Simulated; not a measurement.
# RhEu2In8, PBE: a self-consistent calculation at fixed positions

Program: an electronic-structure code (development build), plane waves with its own PAW datasets. The cell is a known structure type with other elements put in, at an estimated volume. It was generated, and needn't be a real material.

## Input

Lengths are in Å, energies in eV and positions fractional. Keys for the starting density, mixing and convergence are left out.

```yaml
crystal:
  lattice:
    - [4.678401, 0.0, 0.0]
    - [0.0, 4.678401, 0.0]
    - [0.0, 0.0, 12.292503]
  atoms:
    - { symbol: Rh, position: [0.0, 0.0, 0.0] }
    - { symbol: Eu, position: [0.0, 0.0, 0.30627] }
    - { symbol: Eu, position: [0.0, 0.0, 0.69373] }
    - { symbol: In, position: [0.5, 0.0, 0.5] }
    - { symbol: In, position: [0.0, 0.5, 0.5] }
    - { symbol: In, position: [0.5, 0.0, 0.11788] }
    - { symbol: In, position: [0.0, 0.5, 0.11788] }
    - { symbol: In, position: [0.5, 0.0, 0.88212] }
    - { symbol: In, position: [0.0, 0.5, 0.88212] }
    - { symbol: In, position: [0.5, 0.5, 0.30368] }
    - { symbol: In, position: [0.5, 0.5, 0.69632] }
kpoints:
  mp_grid: { grid: [4, 4, 2], shift: [0.0, 0.0, 0.5] }
magnetization:
  spin_polarized: false
scf:
  occupations: { method: fermi_dirac, width: 0.0242 }
  lower_state_search: "off"
hamiltonian:
  pseudopotentials: { kind: paw }
  xc: pbe
basis:
  ecutwfc: 420
```

## Result

- Free energy: -68709.4776 eV per cell, -6246.3161 eV per atom (its zero depends on the PAW datasets)
- Energy extrapolated to zero smearing: -68709.4187 eV per cell
- Valence electrons: 155
- k-points at the start of the run: 6
- Spin: not polarised

Electrons near each atom are the smooth valence density's integral over a sphere (radii in Å: Rh 1.40, Eu 1.40, In 1.40). The spheres may overlap, only waves up to 11 Å⁻¹ are summed, and the values aren't ionic charges.

| Atom | Electrons |
|---|---|
| Rh 1 | 16.34 |
| Eu 2 | 14.79 |
| Eu 3 | 14.79 |
| In 4 | 11.44 |
| In 5 | 11.44 |
| In 6 | 11.52 |
| In 7 | 11.52 |
| In 8 | 11.52 |
| In 9 | 11.52 |
| In 10 | 11.46 |
| In 11 | 11.46 |

Long-wave Fourier components of the smooth valence density, as its integral over the cell times exp(-iG·r), in electrons:

| h k l | d, Å | Re | Im |
|---|---|---|---|
| 0 0 1 | 12.293 | 8.84 | 0.00 |
| 0 0 2 | 6.146 | 2.03 | 0.00 |
| 0 1 0 | 4.678 | 19.8 | 0.00 |
| 1 0 0 | 4.678 | 19.8 | 0.00 |
| 0 1 1 | 4.372 | 11.5 | 0.00 |
| 0 1 -1 | 4.372 | 11.5 | 0.00 |
| 1 0 1 | 4.372 | 11.5 | 0.00 |
| 1 0 -1 | 4.372 | 11.5 | 0.00 |
| 0 0 3 | 4.098 | 8.59 | 0.00 |
| 0 1 2 | 3.723 | 9.24 | 0.00 |
| 0 1 -2 | 3.723 | 9.24 | 0.00 |
| 1 0 2 | 3.723 | 9.24 | 0.00 |
| 1 0 -2 | 3.723 | 9.24 | 0.00 |
| 1 1 0 | 3.308 | -0.47 | 0.00 |

A later search on this cell and these settings reached a state 7.2 meV per atom lower, so the state above isn't the ground state.
